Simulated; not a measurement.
# CoCl2, r2SCAN +U with spin-orbit coupling: a self-consistent calculation at fixed positions

Program: an electronic-structure code (development build), plane waves with its own PAW datasets. The cell matches entry 9014719 of the Crystallography Open Database, at 0.993 times its volume per atom.

## Input

Lengths are in Å, energies in eV and positions fractional. Keys for the starting density, mixing and convergence are left out.

```yaml
crystal:
  lattice:
    - [3.544354, 0.0, 0.0]
    - [-1.772177, 3.069503, 0.0]
    - [-1.772177, 1.023164, 5.77225]
  atoms:
    - { symbol: Co, position: [0.0, 0.0, 0.0], spin: 3, spin_axis: [-0.28937, 0.16707, 0.94252] }
    - { symbol: Cl, position: [0.58913, 0.41087, 0.7674] }
    - { symbol: Cl, position: [0.41087, 0.58913, 0.2326] }
kpoints:
  mp_grid: { grid: [6, 6, 3], shift: [0.0, 0.0, 0.0] }
magnetization:
  noncollinear: true
  spin_orbit: true
scf:
  occupations: { method: fermi_dirac, width: 0.0729 }
hamiltonian:
  pseudopotentials: { kind: paw_fr }
  xc: r2scan
  hubbard:
    projectors: all-electron-ortho-atomic
    sites: [{ species: Co, l: d, u_eff: 2.03 }]
basis:
  ecutwfc: 500
```

## Result

- Free energy: -7299.0897 eV per cell, -2433.0299 eV per atom (its zero depends on the PAW datasets)
- Energy extrapolated to zero smearing: -7299.0897 eV per cell
- Valence electrons: 31
- k-points at the start of the run: 56
- Spin: spinor wavefunctions
- Total spin moment of the cell: about (-0.9, 0.5, 2.8) μB

Electrons near each atom are the smooth valence density's integral over a sphere (radii in Å: Co 1.39, Cl 1.28). The spheres may overlap, only waves up to 11 Å⁻¹ are summed, and the values aren't ionic charges. The spin moments are the program's own, under a smooth weight round each atom that overlaps its neighbours', so an atom can show some of a neighbour's spin and they needn't add up to the total.

| Atom | Electrons | Spin moment (x, y, z), μB |
|---|---|---|
| Co 1 | 16.11 | -0.74, 0.43, 2.43 |
| Cl 2 | 6.30 | -0.04, 0.02, 0.13 |
| Cl 3 | 6.30 | -0.04, 0.02, 0.13 |

Eigenvalues of the Hubbard occupation matrices (spin and orbital together):

- Co 1 3d: 0.03 0.14 0.14 0.99 0.99 1.00 1.00 1.00 1.00 1.00

Long-wave Fourier components of the smooth valence density, as its integral over the cell times exp(-iG·r), in electrons:

| h k l | d, Å | Re | Im |
|---|---|---|---|
| 0 0 1 | 5.772 | 16.5 | 0.00 |
| 0 1 0 | 3.022 | 6.43 | 0.00 |
| 1 0 0 | 3.022 | 6.43 | 0.00 |
| 1 -1 -1 | 3.022 | 6.43 | 0.00 |
| 0 1 1 | 2.893 | 15.0 | 0.00 |
| 1 0 -1 | 2.893 | 15.0 | 0.00 |
| 1 -1 0 | 2.893 | 15.0 | 0.00 |
| 0 0 2 | 2.886 | 5.79 | 0.00 |
| 0 1 -1 | 2.504 | 8.01 | 0.00 |
| 1 0 1 | 2.504 | 8.01 | 0.00 |
| 1 -1 -2 | 2.504 | 8.01 | 0.00 |
| 1 0 -2 | 2.297 | 14.7 | 0.00 |
| 1 -1 1 | 2.297 | 14.7 | 0.00 |
| 0 1 2 | 2.297 | 14.7 | 0.00 |

This state isn't known to be the ground state.
